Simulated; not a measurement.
# RbClO4, PBE: a self-consistent calculation at fixed positions

Program: an electronic-structure code (development build), plane waves with its own PAW datasets. The cell matches entry 1010571 of the Crystallography Open Database, at 0.986 times its volume per atom.

## Input

Lengths are in Å, energies in eV and positions fractional. Keys for the starting density, mixing and convergence are left out.

```yaml
crystal:
  lattice:
    - [0.0, 3.806905, 3.806905]
    - [3.806905, 0.0, 3.806905]
    - [3.806905, 3.806905, 0.0]
  atoms:
    - { symbol: Rb, position: [0.5, 0.5, 0.5] }
    - { symbol: Cl, position: [0.0, 0.0, 0.0] }
    - { symbol: O, position: [0.127, 0.127, 0.127] }
    - { symbol: O, position: [0.619, 0.127, 0.127] }
    - { symbol: O, position: [0.127, 0.127, 0.619] }
    - { symbol: O, position: [0.127, 0.619, 0.127] }
kpoints:
  mp_grid: { grid: [4, 4, 4], shift: [0.0, 0.0, 0.0] }
magnetization:
  spin_polarized: false
scf:
  occupations: { method: fermi_dirac }
  lower_state_search: "off"
hamiltonian:
  pseudopotentials: { kind: paw }
  xc: pbe
basis:
  ecutwfc: 420
```

## Result

- Free energy: -6607.7750 eV per cell, -1101.2958 eV per atom (its zero depends on the PAW datasets)
- Energy extrapolated to zero smearing: -6607.7748 eV per cell
- Valence electrons: 40
- k-points at the start of the run: 8
- Spin: not polarised

Electrons near each atom are the smooth valence density's integral over a sphere (radii in Å: Rb 1.40, Cl 1.28, O 0.95). The spheres may overlap, only waves up to 11 Å⁻¹ are summed, and the values aren't ionic charges.

| Atom | Electrons |
|---|---|
| Rb 1 | 7.44 |
| Cl 2 | 7.60 |
| O 3 | 5.54 |
| O 4 | 5.54 |
| O 5 | 5.54 |
| O 6 | 5.54 |

Long-wave Fourier components of the smooth valence density, as its integral over the cell times exp(-iG·r), in electrons:

| h k l | d, Å | Re | Im |
|---|---|---|---|
| 0 1 0 | 4.396 | 5.68 | -7.66 |
| 1 0 0 | 4.396 | 5.68 | -7.66 |
| 0 0 1 | 4.396 | 5.68 | -7.66 |
| 1 1 1 | 4.396 | 5.68 | 7.66 |
| 1 1 0 | 3.807 | 9.00 | 0.00 |
| 0 1 1 | 3.807 | 9.00 | 0.00 |
| 1 0 1 | 3.807 | 9.00 | 0.00 |
| 0 1 -1 | 2.692 | 5.93 | 0.00 |
| 1 0 -1 | 2.692 | 5.93 | 0.00 |
| 1 2 1 | 2.692 | 5.93 | 0.00 |
| 1 -1 0 | 2.692 | 5.93 | 0.00 |
| 2 1 1 | 2.692 | 5.93 | 0.00 |
| 1 1 2 | 2.692 | 5.93 | 0.00 |
| 0 2 1 | 2.296 | -5.81 | -5.00 |

This state isn't known to be the ground state.
